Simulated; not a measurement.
# Na2Au2S4Se, r2SCAN: a self-consistent calculation at fixed positions

Program: an electronic-structure code (development build), plane waves with its own PAW datasets. The cell is a crystal's, with a point defect. It was generated, and needn't be a real material.

## Input

Lengths are in Å, energies in eV and positions fractional. Keys for the starting density, mixing and convergence are left out.

```yaml
crystal:
  lattice:
    - [6.008991, 3.599631, 0.187373]
    - [-1.91954, 3.455079, -0.095152]
    - [2.26122, 1.148124, 7.100517]
  atoms:
    - { symbol: Na, position: [0.023192, 0.441602, 0.493918] }
    - { symbol: Na, position: [0.482279, 0.990956, 0.504645] }
    - { symbol: Au, position: [0.978552, 0.969252, 0.021529] }
    - { symbol: Au, position: [0.513034, 0.505168, 0.969195] }
    - { symbol: S, position: [0.284536, 0.381172, 0.816914] }
    - { symbol: S, position: [0.717419, 0.938963, 0.82163] }
    - { symbol: S, position: [0.258791, 0.091407, 0.229856] }
    - { symbol: S, position: [0.787618, 0.474325, 0.159022] }
    - { symbol: Se, position: [0.862419, 0.987451, 0.364622] }
kpoints:
  mp_grid: { grid: [3, 5, 3], shift: [0.5, 0.0, 0.5] }
magnetization:
  spin_polarized: false
scf:
  occupations: { method: fermi_dirac }
  lower_state_search: "off"
hamiltonian:
  pseudopotentials: { kind: paw }
  xc: r2scan
total_charge: 2
basis:
  ecutwfc: 500
```

## Result

- Free energy: -38418.7220 eV per cell, -4268.7469 eV per atom (its zero depends on the PAW datasets)
- Energy extrapolated to zero smearing: -38418.6239 eV per cell
- Valence electrons: 94
- k-points at the start of the run: 23
- Spin: not polarised

Electrons near each atom are the smooth valence density's integral over a sphere (radii in Å: Na 1.40, Au 1.40, S 1.32, Se 1.40). The spheres may overlap, only waves up to 11 Å⁻¹ are summed, and the values aren't ionic charges.

| Atom | Electrons |
|---|---|
| Na 1 | 8.41 |
| Na 2 | 8.28 |
| Au 3 | 17.76 |
| Au 4 | 17.73 |
| S 5 | 5.07 |
| S 6 | 5.09 |
| S 7 | 4.97 |
| S 8 | 5.16 |
| Se 9 | 14.93 |

Long-wave Fourier components of the smooth valence density, as its integral over the cell times exp(-iG·r), in electrons:

| h k l | d, Å | Re | Im |
|---|---|---|---|
| 0 0 1 | 7.024 | 15.4 | -10.2 |
| 1 0 0 | 6.528 | 8.03 | 12.3 |
| 1 0 1 | 5.983 | 1.05 | -15.0 |
| 1 0 -1 | 4.099 | -12.1 | 13.5 |
| 0 1 0 | 3.947 | 12.8 | -1.76 |
| 1 0 2 | 3.702 | -6.83 | 0.26 |
| 0 1 -1 | 3.517 | -8.99 | 15.8 |
| 0 0 2 | 3.512 | 28.7 | 14.6 |
| 2 0 1 | 3.481 | 19.2 | -2.67 |
| 1 1 0 | 3.451 | 12.8 | 9.14 |
| 0 1 1 | 3.369 | -9.47 | -8.27 |
| 1 -1 0 | 3.308 | 23.5 | 9.09 |
| 1 1 1 | 3.296 | 29.8 | -5.74 |
| 1 -1 1 | 3.293 | 30.3 | -12.6 |

This state isn't known to be the ground state.
